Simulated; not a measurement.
# Al2Sn2La3, a composed functional: a self-consistent calculation at fixed positions

Program: an electronic-structure code (development build), plane waves with its own PAW datasets. The cell is a known structure type with other elements put in, at an estimated volume. It was generated, and needn't be a real material.

## Input

Lengths are in Å, energies in eV and positions fractional. Keys for the starting density, mixing and convergence are left out.

```yaml
crystal:
  lattice:
    - [0.0, 0.0, 5.131034]
    - [4.507069, 0.0, 0.0]
    - [2.253535, 10.121774, -2.565517]
  atoms:
    - { symbol: Al, position: [0.4378, 0.0622, 0.8756] }
    - { symbol: Al, position: [0.5622, 0.9378, 0.1244] }
    - { symbol: Sn, position: [0.3629, 0.6371, 0.7258] }
    - { symbol: Sn, position: [0.6371, 0.3629, 0.2742] }
    - { symbol: La, position: [0.0, 0.5, 0.0] }
    - { symbol: La, position: [0.1829, 0.8171, 0.3658] }
    - { symbol: La, position: [0.8171, 0.1829, 0.6342] }
kpoints:
  mp_grid: { grid: [3, 3, 1], shift: [0, 0, 0] }
magnetization:
  spin_polarized: false
scf:
  occupations: { method: fermi_dirac }
hamiltonian:
  pseudopotentials: { kind: paw }
  xc:
    exchange: hjs_pbesol
    correlation: pbesol
    exx: { coeff: 0.259, omega: 0.195 }
basis:
  ecutwfc: 420
```

## Result

The hybrid ran on the mesh above. Its free energy and density were then corrected to a 4×4×2 mesh, by adding the change that a PBEsol run showed between the two meshes.

- Free energy: -31583.3828 eV per cell, -4511.9118 eV per atom (its zero depends on the PAW datasets)
- Valence electrons: 67
- k-points at the start of the run: 5
- Spin: not polarised

Electrons near each atom are the smooth valence density's integral over a sphere (radii in Å: Al 1.40, Sn 1.40, La 1.40). The spheres may overlap, only waves up to 11 Å⁻¹ are summed, and the values aren't ionic charges.

| Atom | Electrons |
|---|---|
| Al 1 | 2.03 |
| Al 2 | 2.03 |
| Sn 3 | 12.31 |
| Sn 4 | 12.31 |
| La 5 | 8.02 |
| La 6 | 8.04 |
| La 7 | 8.04 |

Long-wave Fourier components of the smooth valence density, as its integral over the cell times exp(-iG·r), in electrons:

| h k l | d, Å | Re | Im |
|---|---|---|---|
| 0 0 1 | 10.122 | -3.50 | 0.00 |
| 0 0 2 | 5.061 | -16.0 | 0.00 |
| 1 0 0 | 4.974 | -4.66 | 0.00 |
| 1 0 -1 | 4.974 | -4.66 | 0.00 |
| 0 1 0 | 4.399 | -12.3 | 0.00 |
| 0 1 1 | 4.399 | -12.3 | 0.00 |
| 1 0 1 | 4.084 | 11.0 | 0.00 |
| 1 0 -2 | 4.084 | 11.0 | 0.00 |
| 0 1 2 | 3.748 | 1.79 | 0.00 |
| 0 1 -1 | 3.748 | 1.78 | 0.00 |
| 1 1 0 | 3.386 | 21.2 | 0.00 |
| 1 -1 -1 | 3.386 | 21.2 | 0.00 |
| 0 0 3 | 3.374 | 19.3 | 0.00 |
| 1 1 1 | 3.211 | -13.6 | 0.00 |

This state isn't known to be the ground state.
